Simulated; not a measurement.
# Bi2O2Br2, PBE: a self-consistent calculation at fixed positions

Program: an electronic-structure code (development build), plane waves with its own PAW datasets. The cell is strained, with displaced atoms. It was generated, and needn't be a real material.

## Input

Lengths are in Å, energies in eV and positions fractional. Keys for the starting density, mixing and convergence are left out.

```yaml
crystal:
  lattice:
    - [3.9113, 0.017797, -0.010295]
    - [0.017797, 3.916298, -0.003752]
    - [-0.021298, -0.007762, 8.110639]
  atoms:
    - { symbol: Bi, position: [0.980469, 0.513351, 0.160349] }
    - { symbol: Bi, position: [0.48345, 0.998441, 0.854908] }
    - { symbol: O, position: [0.996107, 0.018135, 0.993904] }
    - { symbol: O, position: [0.509156, 0.487089, 0.9954] }
    - { symbol: Br, position: [0.006363, 0.514785, 0.647405] }
    - { symbol: Br, position: [0.520326, 0.025185, 0.346555] }
kpoints:
  mp_grid: { grid: [5, 5, 3], shift: [0.5, 0.5, 0.5] }
magnetization:
  spin_polarized: false
scf:
  occupations: { method: fermi_dirac }
  lower_state_search: "off"
hamiltonian:
  pseudopotentials: { kind: paw }
  xc: pbe
basis:
  ecutwfc: 420
```

## Result

- Free energy: -31495.8181 eV per cell, -5249.3030 eV per atom (its zero depends on the PAW datasets)
- Energy extrapolated to zero smearing: -31495.8181 eV per cell
- Valence electrons: 56
- k-points at the start of the run: 38
- Spin: not polarised

Electrons near each atom are the smooth valence density's integral over a sphere (radii in Å: Bi 1.40, O 0.95, Br 1.40). The spheres may overlap, only waves up to 11 Å⁻¹ are summed, and the values aren't ionic charges.

| Atom | Electrons |
|---|---|
| Bi 1 | 12.58 |
| Bi 2 | 12.69 |
| O 3 | 5.67 |
| O 4 | 5.67 |
| Br 5 | 6.07 |
| Br 6 | 6.07 |

Long-wave Fourier components of the smooth valence density, as its integral over the cell times exp(-iG·r), in electrons:

| h k l | d, Å | Re | Im |
|---|---|---|---|
| 0 0 1 | 8.111 | 19.6 | -0.42 |
| 0 0 2 | 4.055 | 0.66 | 1.19 |
| 0 1 0 | 3.916 | -0.03 | -0.34 |
| 1 0 0 | 3.911 | 0.04 | 0.96 |
| 1 0 -1 | 3.530 | -3.03 | 8.94 |
| 0 1 -1 | 3.529 | 1.03 | -9.25 |
| 0 1 1 | 3.524 | 0.70 | 8.50 |
| 1 0 1 | 3.516 | 1.30 | -8.45 |
| 1 0 -2 | 2.823 | -2.18 | 18.4 |
| 0 1 -2 | 2.820 | -0.05 | -19.6 |
| 0 1 2 | 2.814 | 2.21 | 17.4 |
| 1 0 2 | 2.808 | -0.01 | -18.1 |
| 1 1 0 | 2.780 | -10.6 | -0.34 |
| 1 -1 0 | 2.755 | -10.5 | -2.31 |

This state isn't known to be the ground state.
